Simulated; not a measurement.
# Lu2Si2Mg, PBE: a self-consistent calculation at fixed positions

Program: an electronic-structure code (development build), plane waves with its own PAW datasets. The cell is a known structure type with other elements put in, at an estimated volume. It was generated, and needn't be a real material.

## Input

Lengths are in Å, energies in eV and positions fractional. Keys for the starting density, mixing and convergence are left out.

```yaml
crystal:
  lattice:
    - [0.0, 0.0, 4.03324]
    - [4.241908, -2.853812, 2.01662]
    - [4.241908, 2.853812, -2.01662]
  atoms:
    - { symbol: Lu, position: [0.5, 0.71113, 0.71113] }
    - { symbol: Lu, position: [0.5, 0.28887, 0.28887] }
    - { symbol: Si, position: [0.7893, 0.7107, 0.2893] }
    - { symbol: Si, position: [0.2107, 0.2893, 0.7107] }
    - { symbol: Mg, position: [0.0, 0.0, 0.0] }
kpoints:
  mp_grid: { grid: [6, 4, 4], shift: [0.5, 0.0, 0.0] }
magnetization:
  spin_polarized: false
scf:
  occupations: { method: methfessel_paxton, width: 0.0943 }
  lower_state_search: "off"
hamiltonian:
  pseudopotentials: { kind: paw }
  xc: pbe
basis:
  ecutwfc: 420
```

## Result

- Free energy: -32663.0291 eV per cell, -6532.6058 eV per atom (its zero depends on the PAW datasets)
- Energy extrapolated to zero smearing: -32663.0287 eV per cell
- Valence electrons: 68
- k-points at the start of the run: 30
- Spin: not polarised

Electrons near each atom are the smooth valence density's integral over a sphere (radii in Å: Lu 1.40, Si 1.40, Mg 1.40). The spheres may overlap, only waves up to 11 Å⁻¹ are summed, and the values aren't ionic charges.

| Atom | Electrons |
|---|---|
| Lu 1 | 22.91 |
| Lu 2 | 22.91 |
| Si 3 | 3.52 |
| Si 4 | 3.52 |
| Mg 5 | 9.25 |

Long-wave Fourier components of the smooth valence density, as its integral over the cell times exp(-iG·r), in electrons:

| h k l | d, Å | Re | Im |
|---|---|---|---|
| 0 0 1 | 4.736 | -2.93 | 0.00 |
| 0 1 0 | 4.736 | -2.93 | 0.00 |
| 0 1 1 | 4.242 | -23.2 | 0.00 |
| 1 0 -1 | 3.643 | 13.5 | 0.00 |
| 1 1 0 | 3.643 | 13.5 | 0.00 |
| 1 0 0 | 3.294 | -28.1 | 0.00 |
| 1 1 -1 | 3.294 | -28.1 | 0.00 |
| 0 1 -1 | 2.854 | 38.4 | 0.00 |
| 1 0 -2 | 2.602 | 34.6 | 0.00 |
| 1 1 1 | 2.602 | 34.6 | 0.00 |
| 1 2 0 | 2.602 | 34.6 | 0.00 |
| 1 -1 -1 | 2.602 | 34.6 | 0.00 |
| 0 1 2 | 2.534 | 26.8 | 0.00 |
| 0 2 1 | 2.534 | 26.8 | 0.00 |

This state isn't known to be the ground state.
